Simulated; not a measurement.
# Ni3Al3Tb3, PBEsol: a self-consistent calculation at fixed positions

Program: an electronic-structure code (development build), plane waves with its own PAW datasets. The cell is disordered. It was generated, and needn't be a real material.

## Input

Lengths are in Å, energies in eV and positions fractional. Keys for the starting density, mixing and convergence are left out.

```yaml
crystal:
  lattice:
    - [5.577285, -0.359415, 0.112981]
    - [-0.261964, 5.668486, -0.528913]
    - [0.647137, 0.374482, 5.20222]
  atoms:
    - { symbol: Ni, position: [0.843423, 0.935249, 0.040441] }
    - { symbol: Al, position: [0.170929, 0.065246, 0.244828] }
    - { symbol: Al, position: [0.386056, 0.31798, 0.514092] }
    - { symbol: Al, position: [0.838617, 0.647018, 0.584112] }
    - { symbol: Ni, position: [0.134933, 0.369251, 0.901023] }
    - { symbol: Ni, position: [0.502929, 0.900464, 0.317293] }
    - { symbol: Tb, position: [0.80606, 0.163804, 0.605336] }
    - { symbol: Tb, position: [0.583687, 0.495456, 0.044118] }
    - { symbol: Tb, position: [0.270769, 0.834986, 0.789184] }
kpoints:
  mp_grid: { grid: [3, 3, 4], shift: [0.0, 0.0, 0.0] }
magnetization:
  spin_polarized: false
scf:
  occupations: { method: tetrahedron }
  lower_state_search: "off"
hamiltonian:
  pseudopotentials: { kind: paw }
  xc: pbesol
basis:
  ecutwfc: 420
```

## Result

- Free energy: -48483.2368 eV per cell, -5387.0263 eV per atom (its zero depends on the PAW datasets)
- Valence electrons: 120
- k-points at the start of the run: 19
- Spin: not polarised

Electrons near each atom are the smooth valence density's integral over a sphere (radii in Å: Ni 1.38, Al 1.40, Tb 1.40). The spheres may overlap, only waves up to 11 Å⁻¹ are summed, and the values aren't ionic charges.

| Atom | Electrons |
|---|---|
| Ni 1 | 17.81 |
| Al 2 | 2.60 |
| Al 3 | 2.40 |
| Al 4 | 2.07 |
| Ni 5 | 17.64 |
| Ni 6 | 17.87 |
| Tb 7 | 17.22 |
| Tb 8 | 17.09 |
| Tb 9 | 17.12 |

Long-wave Fourier components of the smooth valence density, as its integral over the cell times exp(-iG·r), in electrons:

| h k l | d, Å | Re | Im |
|---|---|---|---|
| 0 1 0 | 5.663 | 17.6 | 2.68 |
| 1 0 0 | 5.503 | -6.35 | 7.51 |
| 0 0 1 | 5.205 | 25.6 | 10.4 |
| 1 -1 0 | 4.181 | -5.12 | 28.5 |
| 1 0 1 | 4.068 | 23.1 | 17.7 |
| 0 1 -1 | 3.854 | -26.8 | 12.5 |
| 0 1 1 | 3.811 | -5.03 | -1.95 |
| 1 1 0 | 3.748 | 10.0 | -5.79 |
| 1 0 -1 | 3.548 | -8.12 | -24.8 |
| 1 -1 1 | 3.454 | 29.0 | -10.3 |
| 1 1 1 | 3.172 | -0.76 | 22.1 |
| 1 -1 -1 | 3.095 | 30.7 | 11.5 |
| 1 1 -1 | 2.925 | -0.29 | -6.92 |
| 0 2 0 | 2.832 | 12.8 | 35.6 |

This state isn't known to be the ground state.
